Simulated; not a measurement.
# Pd2Co4, RPBE +U: a self-consistent calculation at fixed positions

Program: an electronic-structure code (development build), plane waves with its own PAW datasets. The cell is a known structure type with other elements put in, then strained and with its atoms displaced. It was generated, and needn't be a real material.

## Input

Lengths are in Å, energies in eV and positions fractional. Keys for the starting density, mixing and convergence are left out.

```yaml
crystal:
  lattice:
    - [-0.000637, 3.302022, 3.310515]
    - [3.304217, 0.001405, 3.308473]
    - [3.301627, 3.297389, 0.003995]
  atoms:
    - { symbol: Pd, position: [0.995035, 0.002409, 0.986103] }
    - { symbol: Pd, position: [0.180152, 0.252564, 0.334562] }
    - { symbol: Co, position: [0.637203, 0.578532, 0.628062] }
    - { symbol: Co, position: [0.133781, 0.646048, 0.640322] }
    - { symbol: Co, position: [0.624436, 0.565291, 0.155388] }
    - { symbol: Co, position: [0.700961, 0.079913, 0.664243] }
kpoints:
  mp_grid: { grid: [5, 5, 5], shift: [0.5, 0.0, 0.5] }
magnetization:
  spin_polarized: false
scf:
  occupations: { method: fermi_dirac, width: 0.1026 }
  lower_state_search: "off"
hamiltonian:
  pseudopotentials: { kind: paw }
  xc: rpbe
  hubbard:
    projectors: all-electron-ortho-atomic
    sites:
      - { species: Co, l: d, u_eff: 3.39 }
      - { species: Pd, l: d, u_eff: 2.77 }
basis:
  ecutwfc: 420
```

## Result

- Free energy: -34469.0282 eV per cell, -5744.8380 eV per atom (its zero depends on the PAW datasets)
- Energy extrapolated to zero smearing: -34468.8604 eV per cell
- Valence electrons: 104
- k-points at the start of the run: 63
- Spin: not polarised

Electrons near each atom are the smooth valence density's integral over a sphere (radii in Å: Pd 1.40, Co 1.39). The spheres may overlap, only waves up to 11 Å⁻¹ are summed, and the values aren't ionic charges.

| Atom | Electrons |
|---|---|
| Pd 1 | 17.55 |
| Pd 2 | 17.64 |
| Co 3 | 17.37 |
| Co 4 | 17.42 |
| Co 5 | 17.05 |
| Co 6 | 17.68 |

Eigenvalues of the Hubbard occupation matrices (for one spin):

- Pd 1 4d: 0.90 0.94 0.95 0.96 0.97
- Pd 2 4d: 0.90 0.93 0.95 0.96 0.97
- Co 3 3d: 0.65 0.68 0.84 0.90 0.93
- Co 4 3d: 0.65 0.73 0.84 0.85 0.93
- Co 5 3d: 0.65 0.70 0.85 0.90 0.90
- Co 6 3d: 0.69 0.73 0.78 0.84 0.95

Long-wave Fourier components of the smooth valence density, as its integral over the cell times exp(-iG·r), in electrons:

| h k l | d, Å | Re | Im |
|---|---|---|---|
| 1 0 0 | 3.817 | 5.52 | 11.5 |
| 1 1 1 | 3.816 | -10.5 | 3.62 |
| 0 1 0 | 3.814 | -7.96 | 2.74 |
| 0 0 1 | 3.810 | -11.2 | 10.7 |
| 1 1 0 | 3.308 | 13.9 | -4.20 |
| 0 1 1 | 3.303 | -0.52 | 8.03 |
| 1 0 1 | 3.299 | -5.58 | 5.65 |
| 1 2 1 | 2.338 | 17.0 | -2.38 |
| 2 1 1 | 2.338 | 13.9 | -0.10 |
| 1 0 -1 | 2.337 | 14.1 | 1.35 |
| 1 -1 0 | 2.335 | 18.8 | 3.24 |
| 0 1 -1 | 2.334 | 19.6 | -4.80 |
| 1 1 2 | 2.333 | 13.2 | -16.5 |
| 2 2 1 | 1.995 | 13.5 | -26.0 |

This state isn't known to be the ground state.
